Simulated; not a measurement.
# AgO2Pd, PBE with spin-orbit coupling: a self-consistent calculation at fixed positions

Program: an electronic-structure code (development build), plane waves with its own PAW datasets. The cell is a known structure type with other elements put in, then strained and with its atoms displaced. It was generated, and needn't be a real material.

## Input

Lengths are in Å, energies in eV and positions fractional. Keys for the starting density, mixing and convergence are left out.

```yaml
crystal:
  lattice:
    - [3.018361, 0.023228, -0.002374]
    - [-1.489064, 2.605065, 0.00069]
    - [-1.507316, 0.859437, 6.306238]
  atoms:
    - { symbol: Ag, position: [0.992887, 0.958956, 0.993365] }
    - { symbol: O, position: [0.108244, 0.868535, 0.333541] }
    - { symbol: O, position: [0.899035, 0.112963, 0.670848] }
    - { symbol: Pd, position: [0.494393, 0.49869, 0.507076], spin: 1, spin_axis: [0.99997, 0.0077, -0.00079] }
kpoints:
  mp_grid: { grid: [7, 7, 3], shift: [0.0, 0.0, 0.5] }
magnetization:
  noncollinear: true
  spin_orbit: true
scf:
  occupations: { method: methfessel_paxton, width: 0.0656 }
hamiltonian:
  pseudopotentials: { kind: paw_fr }
  xc: pbe
basis:
  ecutwfc: 420
```

## Result

- Free energy: -15698.4269 eV per cell, -3924.6067 eV per atom (its zero depends on the PAW datasets)
- Energy extrapolated to zero smearing: -15698.4269 eV per cell
- Valence electrons: 49
- k-points at the start of the run: 147
- Spin: spinor wavefunctions, with every site's spin moment under 0.01 μB

Electrons near each atom are the smooth valence density's integral over a sphere (radii in Å: Ag 1.40, O 0.95, Pd 1.40). The spheres may overlap, only waves up to 11 Å⁻¹ are summed, and the values aren't ionic charges.

| Atom | Electrons |
|---|---|
| Ag 1 | 18.13 |
| O 2 | 5.63 |
| O 3 | 5.69 |
| Pd 4 | 17.83 |

Long-wave Fourier components of the smooth valence density, as its integral over the cell times exp(-iG·r), in electrons:

| h k l | d, Å | Re | Im |
|---|---|---|---|
| 0 0 1 | 6.305 | -4.39 | 1.49 |
| 0 0 2 | 3.153 | 20.2 | 0.17 |
| 1 0 0 | 2.606 | 7.28 | 0.00 |
| 0 1 0 | 2.592 | 6.31 | 3.08 |
| 1 -1 -1 | 2.573 | 6.87 | -3.93 |
| 1 0 -1 | 2.537 | 22.0 | 0.80 |
| 0 1 1 | 2.522 | 22.2 | 2.94 |
| 1 -1 0 | 2.504 | 21.5 | -2.12 |
| 1 0 1 | 2.298 | 12.3 | 1.02 |
| 0 1 -1 | 2.290 | 11.8 | 2.10 |
| 1 -1 -2 | 2.278 | 11.8 | -1.51 |
| 1 0 -2 | 2.162 | -5.08 | -1.42 |
| 0 1 2 | 2.152 | -5.80 | 3.56 |
| 1 -1 1 | 2.140 | -5.18 | -0.84 |

This state isn't known to be the ground state.
